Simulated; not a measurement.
# Cd4Tl4Si4, r2SCAN: a self-consistent calculation at fixed positions

Program: an electronic-structure code (development build), plane waves with its own PAW datasets. The cell is a known structure type with other elements put in, at an estimated volume. It was generated, and needn't be a real material.

## Input

Lengths are in Å, energies in eV and positions fractional. Keys for the starting density, mixing and convergence are left out.

```yaml
crystal:
  lattice:
    - [7.789897, 0.0, 0.0]
    - [0.0, 4.653742, 0.0]
    - [0.0, 0.0, 8.110944]
  atoms:
    - { symbol: Cd, position: [0.8427, 0.75, 0.4136] }
    - { symbol: Cd, position: [0.6573, 0.25, 0.9136] }
    - { symbol: Cd, position: [0.3427, 0.75, 0.0864] }
    - { symbol: Cd, position: [0.1573, 0.25, 0.5864] }
    - { symbol: Tl, position: [0.4952, 0.75, 0.6724] }
    - { symbol: Tl, position: [0.0048, 0.25, 0.1724] }
    - { symbol: Tl, position: [0.9952, 0.75, 0.8276] }
    - { symbol: Tl, position: [0.5048, 0.25, 0.3276] }
    - { symbol: Si, position: [0.6963, 0.75, 0.0987] }
    - { symbol: Si, position: [0.8037, 0.25, 0.5987] }
    - { symbol: Si, position: [0.1963, 0.75, 0.4013] }
    - { symbol: Si, position: [0.3037, 0.25, 0.9013] }
kpoints:
  mp_grid: { grid: [3, 4, 3], shift: [0.5, 0.5, 0.0] }
magnetization:
  spin_polarized: false
scf:
  occupations: { method: fermi_dirac, width: 0.0702 }
  lower_state_search: "off"
hamiltonian:
  pseudopotentials: { kind: paw }
  xc: r2scan
basis:
  ecutwfc: 500
```

## Result

- Free energy: -81459.1260 eV per cell, -6788.2605 eV per atom (its zero depends on the PAW datasets)
- Energy extrapolated to zero smearing: -81459.0837 eV per cell
- Valence electrons: 148
- k-points at the start of the run: 8
- Spin: not polarised

Electrons near each atom are the smooth valence density's integral over a sphere (radii in Å: Cd 1.40, Tl 1.40, Si 1.40). The spheres may overlap, only waves up to 11 Å⁻¹ are summed, and the values aren't ionic charges.

| Atom | Electrons |
|---|---|
| Cd 1 | 18.76 |
| Cd 2 | 18.76 |
| Cd 3 | 18.76 |
| Cd 4 | 18.76 |
| Tl 5 | 11.22 |
| Tl 6 | 11.22 |
| Tl 7 | 11.22 |
| Tl 8 | 11.22 |
| Si 9 | 3.01 |
| Si 10 | 3.01 |
| Si 11 | 3.01 |
| Si 12 | 3.01 |

Long-wave Fourier components of the smooth valence density, as its integral over the cell times exp(-iG·r), in electrons:

| h k l | d, Å | Re | Im |
|---|---|---|---|
| 1 0 1 | 5.618 | -16.3 | 0.00 |
| 1 0 -1 | 5.618 | -16.3 | 0.00 |
| 0 0 2 | 4.056 | 12.0 | 0.00 |
| 0 1 1 | 4.037 | 5.70 | 0.00 |
| 0 1 -1 | 4.037 | -5.70 | 0.00 |
| 2 0 0 | 3.895 | 4.29 | 0.00 |
| 1 0 2 | 3.597 | -39.3 | 0.00 |
| 1 0 -2 | 3.597 | 39.3 | 0.00 |
| 1 1 1 | 3.584 | 37.3 | 0.00 |
| 1 1 -1 | 3.584 | 37.3 | 0.00 |
| 1 -1 1 | 3.584 | -37.3 | 0.00 |
| 1 -1 -1 | 3.584 | -37.3 | 0.00 |
| 2 0 1 | 3.511 | 24.1 | 0.00 |
| 2 0 -1 | 3.511 | -24.1 | 0.00 |

This state isn't known to be the ground state.
